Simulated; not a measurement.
# Rh2Si2Ce, PBE +U: a self-consistent calculation at fixed positions

Program: an electronic-structure code (development build), plane waves with its own PAW datasets. The cell is a known structure type with other elements put in, at an estimated volume. It was generated, and needn't be a real material.

## Input

Lengths are in Å, energies in eV and positions fractional. Keys for the starting density, mixing and convergence are left out.

```yaml
crystal:
  lattice:
    - [0.0, 4.02227171, 0.0]
    - [4.02227171, 0.0, 0.0]
    - [2.01113536, 2.01113536, -5.02659797]
  atoms:
    - { symbol: Rh, position: [0.75, 0.25, 0.5] }
    - { symbol: Rh, position: [0.25, 0.75, 0.5] }
    - { symbol: Si, position: [0.373, 0.373, 0.254] }
    - { symbol: Si, position: [0.627, 0.627, 0.746] }
    - { symbol: Ce, position: [0.0, 0.0, 0.0] }
kpoints:
  mp_grid: { grid: [5, 5, 4], shift: [0.5, 0.5, 0.0] }
magnetization:
  spin_polarized: true
scf:
  occupations: { method: fermi_dirac }
hamiltonian:
  pseudopotentials: { kind: paw }
  xc: pbe
  hubbard:
    projectors: all-electron-ortho-atomic
    sites:
      - { species: Ce, l: f, u: 2.84, j: 0.71 }
      - { species: Rh, l: d, u: 4.36, j: 0.45 }
basis:
  ecutwfc: 420
```

## Result

- Free energy: -20652.4827 eV per cell, -4130.4965 eV per atom (its zero depends on the PAW datasets)
- Energy extrapolated to zero smearing: -20652.4369 eV per cell
- Valence electrons: 54
- k-points at the start of the run: 51 (the crystal's symmetry wasn't imposed)
- Spin: collinear
- Total spin moment of the cell: about 1.0 μB

Electrons near each atom are the smooth valence density's integral over a sphere (radii in Å: Rh 1.40, Si 1.40, Ce 1.40). The spheres may overlap, only waves up to 11 Å⁻¹ are summed, and the values aren't ionic charges. The spin moments are the program's own, from other spheres that don't overlap.

| Atom | Electrons | Spin moment, μB |
|---|---|---|
| Rh 1 | 16.76 | 0.00 |
| Rh 2 | 16.76 | 0.00 |
| Si 3 | 3.95 | 0.00 |
| Si 4 | 3.95 | 0.00 |
| Ce 5 | 9.38 | 0.92 |

Long-wave Fourier components of the smooth valence density, as its integral over the cell times exp(-iG·r), in electrons:

| h k l | d, Å | Re | Im |
|---|---|---|---|
| 0 0 1 | 5.027 | -20.5 | 0.00 |
| 0 1 0 | 3.735 | 3.80 | 0.00 |
| 1 0 0 | 3.735 | 3.80 | 0.00 |
| 0 1 1 | 3.735 | 3.80 | 0.00 |
| 1 0 1 | 3.735 | 3.80 | 0.00 |
| 1 -1 0 | 2.844 | -14.7 | 0.00 |
| 1 1 1 | 2.844 | -14.7 | 0.00 |
| 0 1 -1 | 2.575 | 4.27 | 0.00 |
| 1 0 -1 | 2.575 | 4.29 | 0.00 |
| 0 1 2 | 2.575 | 4.28 | 0.00 |
| 1 0 2 | 2.575 | 4.29 | 0.00 |
| 0 0 2 | 2.513 | 20.1 | 0.00 |
| 1 1 0 | 2.475 | 20.8 | 0.00 |
| 1 -1 1 | 2.475 | 20.8 | 0.00 |

This state isn't known to be the ground state. An open f shell has many self-consistent states, and a run often ends in a higher one.
